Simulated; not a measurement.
# Sb2Na2Ti2O, BLYP with spin-orbit coupling: a self-consistent calculation at fixed positions

Program: an electronic-structure code (development build), plane waves with its own PAW datasets. The cell matches entry 1521710 of the Crystallography Open Database, at 1.009 times its volume per atom.

## Input

Lengths are in Å, energies in eV and positions fractional. Keys for the starting density, mixing and convergence are left out.

```yaml
crystal:
  lattice:
    - [0.0, 4.166033, 0.0]
    - [4.166033, 0.0, 0.0]
    - [2.083016, 2.083016, -8.305743]
  atoms:
    - { symbol: Sb, position: [0.12149, 0.12149, 0.75702] }
    - { symbol: Sb, position: [0.87851, 0.87851, 0.24298] }
    - { symbol: Na, position: [0.3188, 0.3188, 0.3624] }
    - { symbol: Na, position: [0.6812, 0.6812, 0.6376] }
    - { symbol: Ti, position: [0.5, 0.0, 0.0], spin: 1, spin_axis: [0.23637, 0.23637, -0.94248] }
    - { symbol: Ti, position: [0.0, 0.5, 0.0], spin: 1, spin_axis: [0.23637, 0.23637, -0.94248] }
    - { symbol: O, position: [0.5, 0.5, 0.0] }
kpoints:
  mp_grid: { grid: [5, 5, 2], shift: [0.5, 0.5, 0.5] }
magnetization:
  noncollinear: true
  spin_orbit: true
scf:
  occupations: { method: fermi_dirac }
hamiltonian:
  pseudopotentials: { kind: paw_fr }
  xc: blyp
basis:
  ecutwfc: 420
```

## Result

- Free energy: -21573.0753 eV per cell, -3081.8679 eV per atom (its zero depends on the PAW datasets)
- Energy extrapolated to zero smearing: -21573.0168 eV per cell
- Valence electrons: 78
- k-points at the start of the run: 15
- Spin: spinor wavefunctions, with every site's spin moment under 0.01 μB

Electrons near each atom are the smooth valence density's integral over a sphere (radii in Å: Sb 1.40, Na 1.40, Ti 1.40, O 0.95). The spheres may overlap, only waves up to 11 Å⁻¹ are summed, and the values aren't ionic charges.

| Atom | Electrons |
|---|---|
| Sb 1 | 13.32 |
| Sb 2 | 13.32 |
| Na 3 | 8.30 |
| Na 4 | 8.30 |
| Ti 5 | 11.03 |
| Ti 6 | 11.03 |
| O 7 | 5.72 |

Long-wave Fourier components of the smooth valence density, as its integral over the cell times exp(-iG·r), in electrons:

| h k l | d, Å | Re | Im |
|---|---|---|---|
| 0 0 1 | 8.306 | 18.2 | 0.00 |
| 0 0 2 | 4.153 | -1.62 | 0.00 |
| 0 1 0 | 4.041 | 4.70 | 0.00 |
| 1 0 0 | 4.041 | 4.70 | 0.00 |
| 0 1 1 | 4.041 | 4.70 | 0.00 |
| 1 0 1 | 4.041 | 4.70 | 0.00 |
| 0 1 -1 | 3.329 | -4.18 | 0.00 |
| 1 0 -1 | 3.329 | -4.18 | 0.00 |
| 0 1 2 | 3.329 | -4.18 | 0.00 |
| 1 0 2 | 3.329 | -4.18 | 0.00 |
| 1 -1 0 | 2.946 | 20.9 | 0.00 |
| 1 1 1 | 2.946 | 20.9 | 0.00 |
| 1 1 0 | 2.776 | -17.1 | 0.00 |
| 1 -1 1 | 2.776 | -17.1 | 0.00 |

This state isn't known to be the ground state.
